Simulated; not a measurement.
# Ni4Nb4P8, RPBE: a self-consistent calculation at fixed positions

Program: an electronic-structure code (development build), plane waves with its own PAW datasets. The cell is strained, with displaced atoms. It was generated, and needn't be a real material.

## Input

Lengths are in Å, energies in eV and positions fractional. Keys for the starting density, mixing and convergence are left out.

```yaml
crystal:
  lattice:
    - [5.559491, -0.026075, -0.003204]
    - [-0.016122, 3.432915, -0.01798]
    - [-0.007195, -0.065316, 12.427667]
  atoms:
    - { symbol: Ni, position: [0.946317, 0.293574, 0.400516] }
    - { symbol: Ni, position: [0.503516, 0.793273, 0.926354] }
    - { symbol: Ni, position: [0.503034, 0.228793, 0.080246] }
    - { symbol: Ni, position: [0.966406, 0.797032, 0.587215] }
    - { symbol: Nb, position: [0.033976, 0.162485, 0.168046] }
    - { symbol: Nb, position: [0.457784, 0.795956, 0.657269] }
    - { symbol: Nb, position: [0.531449, 0.241525, 0.344355] }
    - { symbol: Nb, position: [0.986056, 0.72283, 0.807188] }
    - { symbol: P, position: [0.157544, 0.287616, 0.957542] }
    - { symbol: P, position: [0.289227, 0.718731, 0.482606] }
    - { symbol: P, position: [0.732518, 0.216157, 0.524693] }
    - { symbol: P, position: [0.8504, 0.818985, 0.025565] }
    - { symbol: P, position: [0.155415, 0.263527, 0.685889] }
    - { symbol: P, position: [0.37307, 0.7792, 0.191739] }
    - { symbol: P, position: [0.601874, 0.150284, 0.803307] }
    - { symbol: P, position: [0.886781, 0.862864, 0.306376] }
kpoints:
  mp_grid: { grid: [3, 5, 2], shift: [0.5, 0.0, 0.0] }
magnetization:
  spin_polarized: false
scf:
  occupations: { method: fermi_dirac }
  lower_state_search: "off"
hamiltonian:
  pseudopotentials: { kind: paw }
  xc: rpbe
basis:
  ecutwfc: 420
```

## Result

- Free energy: -47691.3073 eV per cell, -2980.7067 eV per atom (its zero depends on the PAW datasets)
- Energy extrapolated to zero smearing: -47691.1987 eV per cell
- Valence electrons: 164
- k-points at the start of the run: 16
- Spin: not polarised

Electrons near each atom are the smooth valence density's integral over a sphere (radii in Å: Ni 1.38, Nb 1.40, P 1.39). The spheres may overlap, only waves up to 11 Å⁻¹ are summed, and the values aren't ionic charges.

| Atom | Electrons |
|---|---|
| Ni 1 | 18.72 |
| Ni 2 | 17.96 |
| Ni 3 | 17.81 |
| Ni 4 | 18.26 |
| Nb 5 | 11.78 |
| Nb 6 | 11.69 |
| Nb 7 | 11.43 |
| Nb 8 | 11.42 |
| P 9 | 4.61 |
| P 10 | 4.71 |
| P 11 | 5.32 |
| P 12 | 4.76 |
| P 13 | 5.18 |
| P 14 | 4.90 |
| P 15 | 5.01 |
| P 16 | 5.73 |

Long-wave Fourier components of the smooth valence density, as its integral over the cell times exp(-iG·r), in electrons:

| h k l | d, Å | Re | Im |
|---|---|---|---|
| 0 0 1 | 12.427 | -1.83 | -0.23 |
| 0 0 2 | 6.214 | 12.5 | -1.98 |
| 1 0 0 | 5.559 | 1.20 | 6.47 |
| 1 0 -1 | 5.077 | -36.8 | -6.93 |
| 1 0 1 | 5.072 | -30.1 | -7.09 |
| 1 0 -2 | 4.146 | 1.91 | 4.99 |
| 0 0 3 | 4.142 | 9.54 | -2.65 |
| 1 0 2 | 4.141 | -18.1 | 4.31 |
| 0 1 0 | 3.433 | 15.4 | -0.05 |
| 1 0 -3 | 3.324 | -21.7 | 3.36 |
| 1 0 3 | 3.320 | -15.6 | 1.57 |
| 0 1 -1 | 3.318 | 49.5 | -1.61 |
| 0 1 1 | 3.300 | -38.8 | 0.56 |
| 0 0 4 | 3.107 | -34.6 | -2.35 |

This state isn't known to be the ground state.
